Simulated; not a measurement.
# La2P2Br2, PBE: a self-consistent calculation at fixed positions

Program: an electronic-structure code (development build), plane waves with its own PAW datasets. The cell is a known structure type with other elements put in, at an estimated volume. It was generated, and needn't be a real material.

## Input

Lengths are in Å, energies in eV and positions fractional. Keys for the starting density, mixing and convergence are left out.

```yaml
crystal:
  lattice:
    - [4.103554, 0.0, 0.0]
    - [0.0, 4.103554, 0.0]
    - [0.0, 0.0, 9.03693]
  atoms:
    - { symbol: La, position: [0.0, 0.5, 0.135] }
    - { symbol: La, position: [0.5, 0.0, 0.865] }
    - { symbol: P, position: [0.0, 0.0, 0.0] }
    - { symbol: P, position: [0.5, 0.5, 0.0] }
    - { symbol: Br, position: [0.0, 0.5, 0.66] }
    - { symbol: Br, position: [0.5, 0.0, 0.34] }
kpoints:
  mp_grid: { grid: [5, 5, 2], shift: [0.0, 0.0, 0.0] }
magnetization:
  spin_polarized: false
scf:
  occupations: { method: fermi_dirac }
  lower_state_search: "off"
hamiltonian:
  pseudopotentials: { kind: paw }
  xc: pbe
basis:
  ecutwfc: 420
```

## Result

- Free energy: -19578.5376 eV per cell, -3263.0896 eV per atom (its zero depends on the PAW datasets)
- Energy extrapolated to zero smearing: -19578.5236 eV per cell
- Valence electrons: 46
- k-points at the start of the run: 12
- Spin: not polarised

Electrons near each atom are the smooth valence density's integral over a sphere (radii in Å: La 1.40, P 1.39, Br 1.40). The spheres may overlap, only waves up to 11 Å⁻¹ are summed, and the values aren't ionic charges.

| Atom | Electrons |
|---|---|
| La 1 | 8.91 |
| La 2 | 8.91 |
| P 3 | 5.47 |
| P 4 | 5.47 |
| Br 5 | 6.02 |
| Br 6 | 6.02 |

Long-wave Fourier components of the smooth valence density, as its integral over the cell times exp(-iG·r), in electrons:

| h k l | d, Å | Re | Im |
|---|---|---|---|
| 0 0 1 | 9.037 | 14.9 | 0.00 |
| 0 0 2 | 4.519 | 1.03 | 0.00 |
| 0 1 1 | 3.736 | 0.00 | 1.46 |
| 0 1 -1 | 3.736 | 0.00 | -1.46 |
| 1 0 1 | 3.736 | 0.00 | -1.46 |
| 1 0 -1 | 3.736 | 0.00 | 1.46 |
| 0 1 2 | 3.038 | 0.00 | 13.6 |
| 0 1 -2 | 3.038 | 0.00 | -13.6 |
| 1 0 2 | 3.038 | 0.00 | -13.6 |
| 1 0 -2 | 3.038 | 0.00 | 13.6 |
| 0 0 3 | 3.012 | 2.67 | 0.00 |
| 1 1 0 | 2.902 | -9.53 | 0.00 |
| 1 -1 0 | 2.902 | -9.53 | 0.00 |
| 1 1 1 | 2.763 | 0.91 | 0.00 |

This state isn't known to be the ground state.
